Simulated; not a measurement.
# Ni2Si2Yb, PBE: a self-consistent calculation at fixed positions

Program: an electronic-structure code (development build), plane waves with its own PAW datasets. The cell is strained, with displaced atoms. It was generated, and needn't be a real material.

## Input

Lengths are in Å, energies in eV and positions fractional. Keys for the starting density, mixing and convergence are left out.

```yaml
crystal:
  lattice:
    - [0.145881, 3.910828, 0.043309]
    - [3.818927, 0.145881, -0.001334]
    - [1.984031, 1.975534, -4.727931]
  atoms:
    - { symbol: Ni, position: [0.730145, 0.289776, 0.455214] }
    - { symbol: Ni, position: [0.248879, 0.698309, 0.526485] }
    - { symbol: Si, position: [0.356923, 0.409215, 0.229235] }
    - { symbol: Si, position: [0.637737, 0.692599, 0.708633] }
    - { symbol: Yb, position: [0.005678, 0.042833, 0.008386] }
kpoints:
  mp_grid: { grid: [5, 5, 4], shift: [0.0, 0.5, 0.0] }
magnetization:
  spin_polarized: false
scf:
  occupations: { method: cold, width: 0.0709 }
  lower_state_search: "off"
hamiltonian:
  pseudopotentials: { kind: paw }
  xc: pbe
basis:
  ecutwfc: 420
```

## Result

- Free energy: -26748.6906 eV per cell, -5349.7381 eV per atom (its zero depends on the PAW datasets)
- Energy extrapolated to zero smearing: -26748.6915 eV per cell
- Valence electrons: 68
- k-points at the start of the run: 51
- Spin: not polarised

Electrons near each atom are the smooth valence density's integral over a sphere (radii in Å: Ni 1.38, Si 1.40, Yb 1.40). The spheres may overlap, only waves up to 11 Å⁻¹ are summed, and the values aren't ionic charges.

| Atom | Electrons |
|---|---|
| Ni 1 | 18.28 |
| Ni 2 | 18.26 |
| Si 3 | 3.94 |
| Si 4 | 4.09 |
| Yb 5 | 22.20 |

Long-wave Fourier components of the smooth valence density, as its integral over the cell times exp(-iG·r), in electrons:

| h k l | d, Å | Re | Im |
|---|---|---|---|
| 0 0 1 | 4.748 | -11.3 | -2.92 |
| 1 0 0 | 3.638 | 14.3 | -0.82 |
| 1 0 1 | 3.581 | 23.8 | -1.11 |
| 0 1 1 | 3.539 | 16.5 | -5.22 |
| 0 1 0 | 3.534 | 7.05 | -4.45 |
| 1 1 1 | 2.835 | -9.50 | -10.0 |
| 1 -1 0 | 2.629 | -7.98 | 3.30 |
| 1 0 -1 | 2.485 | 11.3 | 0.06 |
| 1 1 0 | 2.450 | 37.0 | -1.74 |
| 0 1 2 | 2.437 | 17.8 | -4.58 |
| 0 1 -1 | 2.433 | 26.4 | -3.68 |
| 1 0 2 | 2.432 | 3.10 | -3.85 |
| 1 1 2 | 2.419 | 35.9 | -0.50 |
| 0 0 2 | 2.374 | 34.3 | 0.63 |

This state isn't known to be the ground state.
